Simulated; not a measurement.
# Ga, r2SCAN: a self-consistent calculation at fixed positions

Program: an electronic-structure code (development build), plane waves with its own PAW datasets. The cell is a known structure type with other elements put in, then strained and with its atoms displaced. It was generated, and needn't be a real material.

## Input

Lengths are in Å, energies in eV and positions fractional. Keys for the starting density, mixing and convergence are left out.

```yaml
crystal:
  lattice:
    - [-1.835404, 1.831784, 1.959055]
    - [1.844855, -1.851267, 1.987988]
    - [1.806332, 1.822194, -1.978538]
  atoms:
    - { symbol: Ga, position: [0.058354, 0.963945, 0.013598] }
kpoints:
  mp_grid: { grid: [7, 7, 7], shift: [0.5, 0.5, 0.0] }
magnetization:
  spin_polarized: false
scf:
  occupations: { method: fermi_dirac }
  lower_state_search: "off"
hamiltonian:
  pseudopotentials: { kind: paw }
  xc: r2scan
basis:
  ecutwfc: 500
```

## Result

- Free energy: -3789.7967 eV per cell, -3789.7967 eV per atom (its zero depends on the PAW datasets)
- Energy extrapolated to zero smearing: -3789.7882 eV per cell
- Valence electrons: 13
- k-points at the start of the run: 172
- Spin: not polarised

Electrons near each atom are the smooth valence density's integral over a sphere (radii in Å: Ga 1.40). The spheres may overlap, only waves up to 11 Å⁻¹ are summed, and the values aren't ionic charges.

| Atom | Electrons |
|---|---|
| Ga 1 | 11.62 |

Long-wave Fourier components of the smooth valence density, as its integral over the cell times exp(-iG·r), in electrons:

| h k l | d, Å | Re | Im |
|---|---|---|---|
| 0 1 -1 | 2.695 | 8.08 | 2.61 |
| 0 1 0 | 2.687 | 8.26 | 1.90 |
| 1 0 -1 | 2.674 | 8.12 | -2.34 |
| 1 0 0 | 2.668 | 7.87 | -3.02 |
| 1 -1 0 | 2.603 | 6.89 | -4.65 |
| 0 0 1 | 2.562 | 8.19 | -0.70 |
| 1 1 -1 | 1.973 | 6.87 | -0.38 |
| 1 -1 1 | 1.827 | 5.04 | -4.07 |
| 1 -1 -1 | 1.825 | 5.66 | -3.15 |
| 0 2 -1 | 1.581 | 4.90 | 2.93 |
| 1 1 -2 | 1.566 | 5.65 | 0.17 |
| 2 0 -1 | 1.565 | 4.50 | -3.41 |
| 1 1 0 | 1.561 | 5.58 | -0.79 |
| 1 -2 1 | 1.524 | 3.40 | -4.33 |

This state isn't known to be the ground state.
